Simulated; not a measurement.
# Ni4Nb4C8, PBE: a self-consistent calculation at fixed positions

Program: an electronic-structure code (development build), plane waves with its own PAW datasets. The cell is a known structure type with other elements put in, then strained and with its atoms displaced. It was generated, and needn't be a real material.

## Input

Lengths are in Å, energies in eV and positions fractional. Keys for the starting density, mixing and convergence are left out.

```yaml
crystal:
  lattice:
    - [4.633746, -0.033518, 0.028992]
    - [-0.020724, 2.817771, 0.028628]
    - [0.065115, 0.103996, 10.379145]
  atoms:
    - { symbol: Ni, position: [0.999372, 0.257746, 0.422614] }
    - { symbol: Ni, position: [0.453896, 0.74416, 0.909179] }
    - { symbol: Ni, position: [0.521072, 0.270768, 0.088785] }
    - { symbol: Ni, position: [0.965425, 0.769773, 0.578837] }
    - { symbol: Nb, position: [0.003738, 0.23963, 0.174406] }
    - { symbol: Nb, position: [0.477143, 0.698078, 0.673222] }
    - { symbol: Nb, position: [0.529029, 0.289334, 0.312518] }
    - { symbol: Nb, position: [0.980438, 0.797267, 0.848464] }
    - { symbol: C, position: [0.18035, 0.257851, 0.971045] }
    - { symbol: C, position: [0.309786, 0.699492, 0.45497] }
    - { symbol: C, position: [0.697141, 0.256853, 0.55148] }
    - { symbol: C, position: [0.805475, 0.710919, 0.032649] }
    - { symbol: C, position: [0.122491, 0.284628, 0.689894] }
    - { symbol: C, position: [0.355671, 0.779929, 0.193367] }
    - { symbol: C, position: [0.651392, 0.237465, 0.811716] }
    - { symbol: C, position: [0.897299, 0.718511, 0.31199] }
kpoints:
  mp_grid: { grid: [4, 6, 2], shift: [0.0, 0.0, 0.5] }
magnetization:
  spin_polarized: false
scf:
  occupations: { method: gaussian, width: 0.1267 }
  lower_state_search: "off"
hamiltonian:
  pseudopotentials: { kind: paw }
  xc: pbe
basis:
  ecutwfc: 420
```

## Result

- Free energy: -43562.0609 eV per cell, -2722.6288 eV per atom (its zero depends on the PAW datasets)
- Energy extrapolated to zero smearing: -43562.0363 eV per cell
- Valence electrons: 156
- k-points at the start of the run: 24
- Spin: not polarised

Electrons near each atom are the smooth valence density's integral over a sphere (radii in Å: Ni 1.38, Nb 1.40, C 1.06). The spheres may overlap, only waves up to 11 Å⁻¹ are summed, and the values aren't ionic charges.

| Atom | Electrons |
|---|---|
| Ni 1 | 19.50 |
| Ni 2 | 19.19 |
| Ni 3 | 19.30 |
| Ni 4 | 19.40 |
| Nb 5 | 12.57 |
| Nb 6 | 12.40 |
| Nb 7 | 12.48 |
| Nb 8 | 12.56 |
| C 9 | 4.03 |
| C 10 | 3.80 |
| C 11 | 4.05 |
| C 12 | 3.99 |
| C 13 | 4.07 |
| C 14 | 4.29 |
| C 15 | 4.19 |
| C 16 | 4.34 |

Long-wave Fourier components of the smooth valence density, as its integral over the cell times exp(-iG·r), in electrons:

| h k l | d, Å | Re | Im |
|---|---|---|---|
| 0 0 1 | 10.377 | 1.17 | -1.02 |
| 0 0 2 | 5.189 | 11.3 | 0.04 |
| 1 0 0 | 4.633 | 1.84 | 2.31 |
| 1 0 1 | 4.251 | -31.9 | -4.67 |
| 1 0 -1 | 4.211 | -35.8 | -3.71 |
| 1 0 2 | 3.478 | 10.9 | 3.08 |
| 0 0 3 | 3.459 | -5.38 | 5.67 |
| 1 0 -2 | 3.434 | 2.01 | -2.06 |
| 0 1 0 | 2.817 | -4.32 | -0.59 |
| 1 0 3 | 2.789 | -14.6 | 0.77 |
| 1 0 -3 | 2.755 | -17.0 | -1.68 |
| 0 1 1 | 2.733 | -36.1 | 2.67 |
| 0 1 -1 | 2.705 | 37.1 | -2.21 |
| 0 0 4 | 2.594 | -29.3 | 1.00 |

This state isn't known to be the ground state.
